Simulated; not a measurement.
# Zn2PdO3, LC-ωPBE: a self-consistent calculation at fixed positions

Program: an electronic-structure code (development build), plane waves with its own PAW datasets. The cell is a known structure type with other elements put in, at an estimated volume. It was generated, and needn't be a real material.

## Input

Lengths are in Å, energies in eV and positions fractional. Keys for the starting density, mixing and convergence are left out.

```yaml
crystal:
  lattice:
    - [0.0, 3.062584, 0.0]
    - [3.430717, 0.0, 0.0]
    - [1.715358, 1.531292, -5.54791]
  atoms:
    - { symbol: Zn, position: [0.355, 0.355, 0.29] }
    - { symbol: Zn, position: [0.645, 0.645, 0.71] }
    - { symbol: Pd, position: [0.0, 0.0, 0.0], spin: 1.0 }
    - { symbol: O, position: [0.0, 0.5, 0.0] }
    - { symbol: O, position: [0.16, 0.16, 0.68] }
    - { symbol: O, position: [0.84, 0.84, 0.32] }
kpoints:
  mp_grid: { grid: [4, 3, 2], shift: [0, 0, 0] }
magnetization:
  spin_polarized: true
scf:
  occupations: { method: gaussian, width: 0.0453 }
hamiltonian:
  pseudopotentials: { kind: paw }
  xc: lc_wpbe
basis:
  ecutwfc: 420
```

## Result

The hybrid ran on the mesh above. Its free energy and density were then corrected to a 6×6×3 mesh, by adding the change that a PBE run showed between the two meshes.

- Free energy: -15308.9746 eV per cell, -2551.4958 eV per atom (its zero depends on the PAW datasets)
- Valence electrons: 60
- k-points at the start of the run: 14
- Spin: collinear, with every site's spin moment under 0.01 μB

Electrons near each atom are the smooth valence density's integral over a sphere (radii in Å: Zn 1.40, Pd 1.40, O 0.95). The spheres may overlap, only waves up to 11 Å⁻¹ are summed, and the values aren't ionic charges.

| Atom | Electrons |
|---|---|
| Zn 1 | 11.18 |
| Zn 2 | 11.18 |
| Pd 3 | 19.88 |
| O 4 | 6.19 |
| O 5 | 5.83 |
| O 6 | 5.83 |

Long-wave Fourier components of the smooth valence density, as its integral over the cell times exp(-iG·r), in electrons:

| h k l | d, Å | Re | Im |
|---|---|---|---|
| 0 0 1 | 5.548 | 11.1 | 0.00 |
| 0 1 0 | 3.278 | 2.04 | 0.00 |
| 0 1 1 | 3.278 | 2.04 | 0.00 |
| 1 0 0 | 2.952 | 10.3 | 0.00 |
| 1 0 1 | 2.952 | 10.3 | 0.00 |
| 0 0 2 | 2.774 | -4.28 | 0.00 |
| 0 1 -1 | 2.515 | 12.1 | 0.00 |
| 0 1 2 | 2.515 | 12.1 | 0.00 |
| 1 0 2 | 2.359 | 18.8 | 0.00 |
| 1 0 -1 | 2.359 | 18.8 | 0.00 |
| 1 1 1 | 2.285 | 26.6 | 0.00 |
| 1 -1 0 | 2.285 | 26.6 | 0.00 |
| 1 1 0 | 2.113 | -1.44 | 0.00 |
| 1 1 2 | 2.113 | -1.44 | 0.00 |

This state isn't known to be the ground state.
